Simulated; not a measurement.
# Mn2Sr2Sn2, PBE: a self-consistent calculation at fixed positions

Program: an electronic-structure code (development build), plane waves with its own PAW datasets. The cell is strained, with displaced atoms. It was generated, and needn't be a real material.

## Input

Lengths are in Å, energies in eV and positions fractional. Keys for the starting density, mixing and convergence are left out.

```yaml
crystal:
  lattice:
    - [4.785879, 0.013296, 0.049909]
    - [0.013296, 4.631527, -0.006036]
    - [0.083074, -0.010047, 7.689679]
  atoms:
    - { symbol: Mn, position: [0.746091, 0.246457, 0.494516] }
    - { symbol: Mn, position: [0.237945, 0.736179, 0.493137] }
    - { symbol: Sr, position: [0.272004, 0.246647, 0.169118] }
    - { symbol: Sr, position: [0.744916, 0.755222, 0.828405] }
    - { symbol: Sn, position: [0.252372, 0.214565, 0.718616] }
    - { symbol: Sn, position: [0.744014, 0.734495, 0.293175] }
kpoints:
  mp_grid: { grid: [4, 4, 3], shift: [0.5, 0.5, 0.0] }
magnetization:
  spin_polarized: false
scf:
  occupations: { method: fermi_dirac }
  lower_state_search: "off"
hamiltonian:
  pseudopotentials: { kind: paw }
  xc: pbe
basis:
  ecutwfc: 420
```

## Result

- Free energy: -26933.0951 eV per cell, -4488.8492 eV per atom (its zero depends on the PAW datasets)
- Energy extrapolated to zero smearing: -26932.8741 eV per cell
- Valence electrons: 78
- k-points at the start of the run: 24
- Spin: not polarised

Electrons near each atom are the smooth valence density's integral over a sphere (radii in Å: Mn 1.40, Sr 1.40, Sn 1.40). The spheres may overlap, only waves up to 11 Å⁻¹ are summed, and the values aren't ionic charges.

| Atom | Electrons |
|---|---|
| Mn 1 | 14.09 |
| Mn 2 | 14.08 |
| Sr 3 | 8.02 |
| Sr 4 | 8.02 |
| Sn 5 | 12.29 |
| Sn 6 | 12.33 |

Long-wave Fourier components of the smooth valence density, as its integral over the cell times exp(-iG·r), in electrons:

| h k l | d, Å | Re | Im |
|---|---|---|---|
| 0 0 1 | 7.688 | -26.0 | -0.81 |
| 1 0 0 | 4.785 | -1.10 | 0.08 |
| 0 1 0 | 4.631 | 0.90 | 0.16 |
| 1 0 1 | 4.102 | 7.93 | -0.06 |
| 1 0 -1 | 4.024 | -9.84 | -1.59 |
| 0 1 -1 | 3.972 | -7.92 | -4.03 |
| 0 1 1 | 3.962 | 9.44 | 2.42 |
| 0 0 2 | 3.844 | -0.52 | 3.05 |
| 1 1 0 | 3.337 | -5.99 | -0.15 |
| 1 -1 0 | 3.318 | 5.73 | -3.03 |
| 1 1 1 | 3.076 | -20.5 | -2.22 |
| 1 -1 1 | 3.065 | 22.3 | 1.02 |
| 1 1 -1 | 3.047 | -22.7 | -0.40 |
| 1 -1 -1 | 3.029 | 21.1 | -0.60 |

This state isn't known to be the ground state.
